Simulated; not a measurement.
# S4As4Ni4, r2SCAN: a self-consistent calculation at fixed positions

Program: an electronic-structure code (development build), plane waves with its own PAW datasets. The cell is strained, with displaced atoms. It was generated, and needn't be a real material.

## Input

Lengths are in Å, energies in eV and positions fractional. Keys for the starting density, mixing and convergence are left out.

```yaml
crystal:
  lattice:
    - [5.463996, -0.033112, -0.006272]
    - [-0.033112, 5.457321, -0.007468]
    - [-0.006272, -0.007468, 5.468107]
  atoms:
    - { symbol: S, position: [0.637462, 0.598551, 0.639388] }
    - { symbol: S, position: [0.853389, 0.369476, 0.158493] }
    - { symbol: S, position: [0.118199, 0.828807, 0.353316] }
    - { symbol: S, position: [0.369678, 0.141837, 0.876178] }
    - { symbol: As, position: [0.396571, 0.410399, 0.409645] }
    - { symbol: As, position: [0.103773, 0.581731, 0.942064] }
    - { symbol: As, position: [0.894163, 0.079213, 0.627035] }
    - { symbol: As, position: [0.598981, 0.881817, 0.101775] }
    - { symbol: Ni, position: [0.955886, 0.984128, 0.00114] }
    - { symbol: Ni, position: [0.497164, 0.015885, 0.48825] }
    - { symbol: Ni, position: [0.505367, 0.527283, 0.98833] }
    - { symbol: Ni, position: [0.997085, 0.520168, 0.51536] }
kpoints:
  mp_grid: { grid: [4, 4, 4], shift: [0.5, 0.5, 0.0] }
magnetization:
  spin_polarized: false
scf:
  occupations: { method: gaussian, width: 0.1884 }
  lower_state_search: "off"
hamiltonian:
  pseudopotentials: { kind: paw }
  xc: r2scan
basis:
  ecutwfc: 500
```

## Result

- Free energy: -46463.1196 eV per cell, -3871.9266 eV per atom (its zero depends on the PAW datasets)
- Energy extrapolated to zero smearing: -46463.0704 eV per cell
- Valence electrons: 156
- k-points at the start of the run: 32
- Spin: not polarised

Electrons near each atom are the smooth valence density's integral over a sphere (radii in Å: S 1.32, As 1.40, Ni 1.38). The spheres may overlap, only waves up to 11 Å⁻¹ are summed, and the values aren't ionic charges.

| Atom | Electrons |
|---|---|
| S 1 | 5.93 |
| S 2 | 5.69 |
| S 3 | 5.77 |
| S 4 | 5.54 |
| As 5 | 14.56 |
| As 6 | 14.51 |
| As 7 | 14.35 |
| As 8 | 14.80 |
| Ni 9 | 18.54 |
| Ni 10 | 18.13 |
| Ni 11 | 18.77 |
| Ni 12 | 18.64 |

Long-wave Fourier components of the smooth valence density, as the integral over the cell of the density times exp(-iG·r), in electrons:

| h k l | d, Å | Re | Im |
|---|---|---|---|
| 0 0 1 | 5.468 | 2.65 | -0.12 |
| 1 0 0 | 5.464 | -0.95 | 5.60 |
| 0 1 0 | 5.457 | -2.87 | 6.67 |
| 1 -1 0 | 3.885 | 1.69 | 17.0 |
| 1 0 -1 | 3.869 | 3.44 | -10.4 |
| 0 1 -1 | 3.868 | -3.61 | 17.5 |
| 1 0 1 | 3.861 | -0.94 | 18.0 |
| 0 1 1 | 3.857 | 3.26 | 17.7 |
| 1 1 0 | 3.838 | -1.10 | 21.6 |
| 1 -1 1 | 3.167 | 29.0 | 11.0 |
| 1 -1 -1 | 3.166 | 30.6 | 9.20 |
| 1 1 -1 | 3.147 | 28.2 | -8.36 |
| 1 1 1 | 3.136 | 29.0 | 4.41 |
| 0 0 2 | 2.734 | 63.1 | -2.25 |

This state isn't known to be the ground state. Spin polarisation was switched off, and a magnetic state may lie much lower.
